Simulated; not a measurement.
# CrO2H, r2SCANh: a self-consistent calculation at fixed positions

Program: an electronic-structure code (development build), plane waves with its own PAW datasets. The cell matches entry 9012135 of the Crystallography Open Database, at 0.970 times its volume per atom.

## Input

Lengths are in Å, energies in eV and positions fractional. Keys for the starting density, mixing and convergence are left out.

```yaml
crystal:
  lattice:
    - [1.47443759, 0.85126375, 4.41160241]
    - [-1.47443759, 0.85126375, 4.41160241]
    - [0.0, -1.7025374, 4.41160241]
  atoms:
    - { symbol: Cr, position: [0.0, 0.0, 0.0], spin: 3.0 }
    - { symbol: O, position: [0.6075, 0.6075, 0.6075], spin: 0.0 }
    - { symbol: O, position: [0.4246, 0.4246, 0.4246], spin: 0.0 }
    - { symbol: H, position: [0.4903, 0.4903, 0.4903], spin: 0.0 }
kpoints:
  mp_grid: { grid: [4, 4, 4], shift: [0, 0, 0] }
magnetization:
  spin_polarized: true
scf:
  occupations: { method: methfessel_paxton, width: 0.1074 }
hamiltonian:
  pseudopotentials: { kind: paw }
  xc: r2scanh
basis:
  ecutwfc: 500
```

## Result

The hybrid ran on the mesh above. Its free energy and density were then corrected to a 7×7×7 mesh, by adding the change that an r2SCAN run showed between the two meshes.

- Free energy: -4536.6765 eV per cell, -1134.1691 eV per atom (its zero depends on the PAW datasets)
- Valence electrons: 27
- k-points at the start of the run: 13
- Spin: collinear
- Total spin moment of the cell: about 3.0 μB

Electrons near each atom are the smooth valence density's integral over a sphere (radii in Å: Cr 1.40, O 0.95, H 0.66). The spheres may overlap, only waves up to 11 Å⁻¹ are summed, and the values aren't ionic charges. The spin moments are the program's own, from other spheres that don't overlap.

| Atom | Electrons | Spin moment, μB |
|---|---|---|
| Cr 1 | 14.32 | 2.35 |
| O 2 | 5.91 | 0.04 |
| O 3 | 6.05 | 0.01 |
| H 4 | 1.38 | 0.00 |

Long-wave Fourier components of the smooth valence density, as the integral over the cell of the density times exp(-iG·r), in electrons:

| h k l | d, Å | Re | Im |
|---|---|---|---|
| 1 1 1 | 4.412 | 12.0 | -0.64 |
| 0 1 0 | 2.507 | 1.11 | 0.67 |
| 0 0 1 | 2.507 | 1.11 | 0.67 |
| 1 0 0 | 2.507 | 1.11 | 0.67 |
| 0 1 1 | 2.382 | 11.3 | -0.59 |
| 1 0 1 | 2.382 | 11.3 | -0.59 |
| 1 1 0 | 2.382 | 11.3 | -0.59 |
| 2 2 2 | 2.206 | 2.16 | 3.95 |
| 1 2 1 | 2.022 | 3.25 | 1.77 |
| 1 1 2 | 2.022 | 3.25 | 1.77 |
| 2 1 1 | 2.022 | 3.25 | 1.77 |
| 1 2 2 | 1.838 | 10.3 | -2.67 |
| 2 1 2 | 1.838 | 10.3 | -2.67 |
| 2 2 1 | 1.838 | 10.3 | -2.67 |

This state isn't known to be the ground state. The atoms' spin moments are those before the correction to the finer mesh. A hybrid can settle in a wrong state on a partly filled d or f shell, so these values are doubtful.
